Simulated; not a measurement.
# Ag4Th2, a composed functional: a self-consistent calculation at fixed positions

Program: an electronic-structure code (development build), plane waves with its own PAW datasets. The cell is a known structure type with other elements put in, at an estimated volume. It was generated, and needn't be a real material.

## Input

Lengths are in Å, energies in eV and positions fractional. Keys for the starting density, mixing and convergence are left out.

```yaml
crystal:
  lattice:
    - [-2.379625, 3.748923, 4.087368]
    - [4.75925, 0.0, 0.0]
    - [2.379625, 3.748923, -4.087368]
  atoms:
    - { symbol: Ag, position: [0.89, 0.33, 0.23] }
    - { symbol: Ag, position: [0.27, 0.33, 0.61] }
    - { symbol: Ag, position: [0.11, 0.67, 0.77] }
    - { symbol: Ag, position: [0.73, 0.67, 0.39] }
    - { symbol: Th, position: [0.29, 0.04, 0.21] }
    - { symbol: Th, position: [0.71, 0.96, 0.79] }
kpoints:
  mp_grid: { grid: [3, 5, 3], shift: [0.5, 0.5, 0.5] }
magnetization:
  spin_polarized: false
scf:
  occupations: { method: fermi_dirac }
  lower_state_search: "off"
hamiltonian:
  pseudopotentials: { kind: paw }
  xc: { exchange: { b88: 0.11, slater: 0.89 }, correlation: vwn5 }
basis:
  ecutwfc: 420
```

## Result

- Free energy: -55785.5620 eV per cell, -9297.5937 eV per atom (its zero depends on the PAW datasets)
- Energy extrapolated to zero smearing: -55785.4596 eV per cell
- Valence electrons: 100
- k-points at the start of the run: 16
- Spin: not polarised

Electrons near each atom are the smooth valence density's integral over a sphere (radii in Å: Ag 1.40, Th 1.40). The spheres may overlap, only waves up to 11 Å⁻¹ are summed, and the values aren't ionic charges.

| Atom | Electrons |
|---|---|
| Ag 1 | 18.18 |
| Ag 2 | 18.18 |
| Ag 3 | 18.18 |
| Ag 4 | 18.18 |
| Th 5 | 8.42 |
| Th 6 | 8.42 |

Long-wave Fourier components of the smooth valence density, as the integral over the cell of the density times exp(-iG·r), in electrons:

| h k l | d, Å | Re | Im |
|---|---|---|---|
| 0 0 1 | 5.526 | -17.5 | 0.00 |
| 1 0 0 | 5.526 | 17.5 | 0.00 |
| 0 1 0 | 4.113 | -17.1 | 0.00 |
| 1 -1 -1 | 4.113 | -17.1 | 0.00 |
| 1 0 -1 | 4.087 | -21.5 | 0.00 |
| 1 0 1 | 3.749 | 31.4 | 0.00 |
| 0 1 -1 | 2.865 | 18.3 | 0.00 |
| 1 1 0 | 2.865 | -18.3 | 0.00 |
| 1 -1 -2 | 2.865 | 18.3 | 0.00 |
| 2 -1 -1 | 2.865 | -18.3 | 0.00 |
| 0 1 2 | 2.771 | -22.7 | 0.00 |
| 1 1 1 | 2.771 | -22.7 | 0.00 |
| 1 -1 1 | 2.771 | -22.7 | 0.00 |
| 2 -1 0 | 2.771 | -22.7 | 0.00 |

This state isn't known to be the ground state.
